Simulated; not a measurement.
# Mn2Sb2S4Sn2, r2SCAN: a self-consistent calculation at fixed positions

Program: an electronic-structure code (development build), plane waves with its own PAW datasets. The cell is a known structure type with other elements put in, at an estimated volume. It was generated, and needn't be a real material.

## Input

Lengths are in Å, energies in eV and positions fractional. Keys for the starting density, mixing and convergence are left out.

```yaml
crystal:
  lattice:
    - [0.0, 3.764558, 0.0]
    - [6.192473, -1.882279, 0.0]
    - [0.163529, 0.0, -9.368666]
  atoms:
    - { symbol: Mn, position: [0.0, 0.0, 0.5] }
    - { symbol: Sb, position: [0.291, 0.582, 0.8094] }
    - { symbol: Sb, position: [0.709, 0.418, 0.1906] }
    - { symbol: S, position: [0.924, 0.848, 0.757] }
    - { symbol: S, position: [0.076, 0.152, 0.243] }
    - { symbol: Sn, position: [0.366, 0.732, 0.4299] }
    - { symbol: Sn, position: [0.634, 0.268, 0.5701] }
    - { symbol: S, position: [0.36, 0.72, 0.04884] }
    - { symbol: S, position: [0.64, 0.28, 0.95116] }
    - { symbol: Mn, position: [0.0, 0.0, 0.0] }
kpoints:
  mp_grid: { grid: [5, 3, 2], shift: [0.0, 0.0, 0.5] }
magnetization:
  spin_polarized: false
scf:
  occupations: { method: fermi_dirac }
  lower_state_search: "off"
hamiltonian:
  pseudopotentials: { kind: paw }
  xc: r2scan
basis:
  ecutwfc: 500
```

## Result

- Free energy: -36504.3916 eV per cell, -3650.4392 eV per atom (its zero depends on the PAW datasets)
- Energy extrapolated to zero smearing: -36504.2598 eV per cell
- Valence electrons: 112
- k-points at the start of the run: 15
- Spin: not polarised

Electrons near each atom are the smooth valence density's integral over a sphere (radii in Å: Mn 1.40, Sb 1.40, S 1.32, Sn 1.40). The spheres may overlap, only waves up to 11 Å⁻¹ are summed, and the values aren't ionic charges.

| Atom | Electrons |
|---|---|
| Mn 1 | 14.52 |
| Sb 2 | 13.05 |
| Sb 3 | 13.05 |
| S 4 | 5.38 |
| S 5 | 5.38 |
| Sn 6 | 12.19 |
| Sn 7 | 12.19 |
| S 8 | 5.38 |
| S 9 | 5.38 |
| Mn 10 | 14.22 |

Long-wave Fourier components of the smooth valence density, as its integral over the cell times exp(-iG·r), in electrons:

| h k l | d, Å | Re | Im |
|---|---|---|---|
| 0 0 1 | 9.369 | -2.51 | 0.00 |
| 0 1 0 | 6.191 | 6.02 | 0.00 |
| 0 1 1 | 5.207 | -12.9 | 0.00 |
| 0 1 -1 | 5.125 | -0.67 | 0.00 |
| 0 0 2 | 4.684 | 20.8 | 0.00 |
| 0 1 2 | 3.767 | 12.0 | 0.00 |
| 0 1 -2 | 3.705 | 48.1 | 0.00 |
| 1 0 0 | 3.602 | 7.24 | 0.00 |
| 1 -1 0 | 3.602 | 7.24 | 0.00 |
| 1 0 1 | 3.368 | 12.7 | 0.00 |
| 1 -1 -1 | 3.368 | 12.7 | 0.00 |
| 1 0 -1 | 3.356 | -2.03 | 0.00 |
| 1 -1 1 | 3.356 | -2.03 | 0.00 |
| 0 0 3 | 3.123 | -17.9 | 0.00 |

This state isn't known to be the ground state.
